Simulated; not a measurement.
# Co2Cl4, r2SCAN +U: a self-consistent calculation at fixed positions

Program: an electronic-structure code (development build), plane waves with its own PAW datasets. The cell is a known structure type with other elements put in, at an estimated volume. It was generated, and needn't be a real material.

## Input

Lengths are in Å, energies in eV and positions fractional. Keys for the starting density, mixing and convergence are left out.

```yaml
crystal:
  lattice:
    - [5.79753434, 0.0, 0.0]
    - [0.0, 5.79753434, 0.0]
    - [0.0, 0.0, 3.81101892]
  atoms:
    - { symbol: Co, position: [0.0, 0.0, 0.0], spin: 3.0 }
    - { symbol: Co, position: [0.5, 0.5, 0.5], spin: -3.0 }
    - { symbol: Cl, position: [0.304, 0.304, 0.0] }
    - { symbol: Cl, position: [0.696, 0.696, 0.0] }
    - { symbol: Cl, position: [0.804, 0.196, 0.5] }
    - { symbol: Cl, position: [0.196, 0.804, 0.5] }
kpoints:
  mp_grid: { grid: [3, 3, 5], shift: [0.5, 0.5, 0.5] }
magnetization:
  spin_polarized: true
scf:
  occupations: { method: fermi_dirac }
hamiltonian:
  pseudopotentials: { kind: paw }
  xc: r2scan
  hubbard:
    projectors: all-electron-ortho-atomic
    sites: [{ species: Co, l: d, u_eff: 4.49 }]
basis:
  ecutwfc: 500
```

## Result

- Free energy: -14601.6942 eV per cell, -2433.6157 eV per atom (its zero depends on the PAW datasets)
- Energy extrapolated to zero smearing: -14601.6942 eV per cell
- Valence electrons: 62
- k-points at the start of the run: 12
- Spin: collinear
- Total spin moment of the cell: about 0.0 μB

Electrons near each atom are the smooth valence density's integral over a sphere (radii in Å: Co 1.39, Cl 1.28). The spheres may overlap, only waves up to 11 Å⁻¹ are summed, and the values aren't ionic charges. The spin moments are the program's own, from other spheres that don't overlap.

| Atom | Electrons | Spin moment, μB |
|---|---|---|
| Co 1 | 15.85 | 2.75 |
| Co 2 | 15.85 | -2.75 |
| Cl 3 | 6.29 | -0.02 |
| Cl 4 | 6.29 | -0.02 |
| Cl 5 | 6.29 | 0.02 |
| Cl 6 | 6.29 | 0.02 |

Long-wave Fourier components of the smooth valence density, as its integral over the cell times exp(-iG·r), in electrons:

| h k l | d, Å | Re | Im |
|---|---|---|---|
| 1 1 0 | 4.099 | 29.9 | 0.00 |
| 1 -1 0 | 4.099 | 29.9 | 0.00 |
| 0 1 1 | 3.185 | 20.3 | 0.00 |
| 0 1 -1 | 3.185 | 20.3 | 0.00 |
| 1 0 1 | 3.185 | 20.3 | 0.00 |
| 1 0 -1 | 3.185 | 20.3 | 0.00 |
| 0 2 0 | 2.899 | 14.0 | 0.00 |
| 2 0 0 | 2.899 | 14.0 | 0.00 |
| 1 1 1 | 2.791 | -11.2 | 0.00 |
| 1 1 -1 | 2.791 | -11.2 | 0.00 |
| 1 -1 1 | 2.791 | 11.2 | 0.00 |
| 1 -1 -1 | 2.791 | 11.2 | 0.00 |
| 1 2 0 | 2.593 | 6.56 | 0.00 |
| 1 -2 0 | 2.593 | -6.56 | 0.00 |

This state isn't known to be the ground state.
